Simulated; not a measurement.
# Eu4Sb2, RPBE: a self-consistent calculation at fixed positions

Program: an electronic-structure code (development build), plane waves with its own PAW datasets. The cell is a known structure type with other elements put in, at an estimated volume. It was generated, and needn't be a real material.

## Input

Lengths are in Å, energies in eV and positions fractional. Keys for the starting density, mixing and convergence are left out.

```yaml
crystal:
  lattice:
    - [0.0, 5.063132, 0.0]
    - [5.063132, 0.0, 0.0]
    - [2.531566, 2.531566, -8.808857]
  atoms:
    - { symbol: Eu, position: [0.5, 0.0, 0.0] }
    - { symbol: Eu, position: [0.0, 0.5, 0.0] }
    - { symbol: Eu, position: [0.32825, 0.32825, 0.3435] }
    - { symbol: Eu, position: [0.67175, 0.67175, 0.6565] }
    - { symbol: Sb, position: [0.13666, 0.13666, 0.72668] }
    - { symbol: Sb, position: [0.86334, 0.86334, 0.27332] }
kpoints:
  mp_grid: { grid: [4, 4, 2], shift: [0.0, 0.0, 0.0] }
magnetization:
  spin_polarized: false
scf:
  occupations: { method: fermi_dirac }
  lower_state_search: "off"
hamiltonian:
  pseudopotentials: { kind: paw }
  xc: rpbe
basis:
  ecutwfc: 420
```

## Result

- Free energy: -48072.9966 eV per cell, -8012.1661 eV per atom (its zero depends on the PAW datasets)
- Energy extrapolated to zero smearing: -48071.2192 eV per cell
- Valence electrons: 98
- k-points at the start of the run: 14
- Spin: not polarised

Electrons near each atom are the smooth valence density's integral over a sphere (radii in Å: Eu 1.40, Sb 1.40). The spheres may overlap, only waves up to 11 Å⁻¹ are summed, and the values aren't ionic charges.

| Atom | Electrons |
|---|---|
| Eu 1 | 14.73 |
| Eu 2 | 14.73 |
| Eu 3 | 14.65 |
| Eu 4 | 14.65 |
| Sb 5 | 13.10 |
| Sb 6 | 13.10 |

Long-wave Fourier components of the smooth valence density, as its integral over the cell times exp(-iG·r), in electrons:

| h k l | d, Å | Re | Im |
|---|---|---|---|
| 0 0 1 | 8.809 | 9.93 | 0.00 |
| 0 1 0 | 4.866 | 3.24 | 0.00 |
| 0 1 1 | 4.866 | 3.24 | 0.00 |
| 1 0 0 | 4.866 | 3.24 | 0.00 |
| 1 0 1 | 4.866 | 3.24 | 0.00 |
| 0 0 2 | 4.404 | -6.59 | 0.00 |
| 0 1 2 | 3.835 | 4.87 | 0.00 |
| 0 1 -1 | 3.835 | 4.86 | 0.00 |
| 1 0 2 | 3.835 | 4.87 | 0.00 |
| 1 0 -1 | 3.835 | 4.86 | 0.00 |
| 1 1 1 | 3.580 | 20.5 | 0.00 |
| 1 -1 0 | 3.580 | 20.5 | 0.00 |
| 1 1 0 | 3.317 | -35.2 | 0.00 |
| 1 1 2 | 3.317 | -35.2 | 0.00 |

This state isn't known to be the ground state.
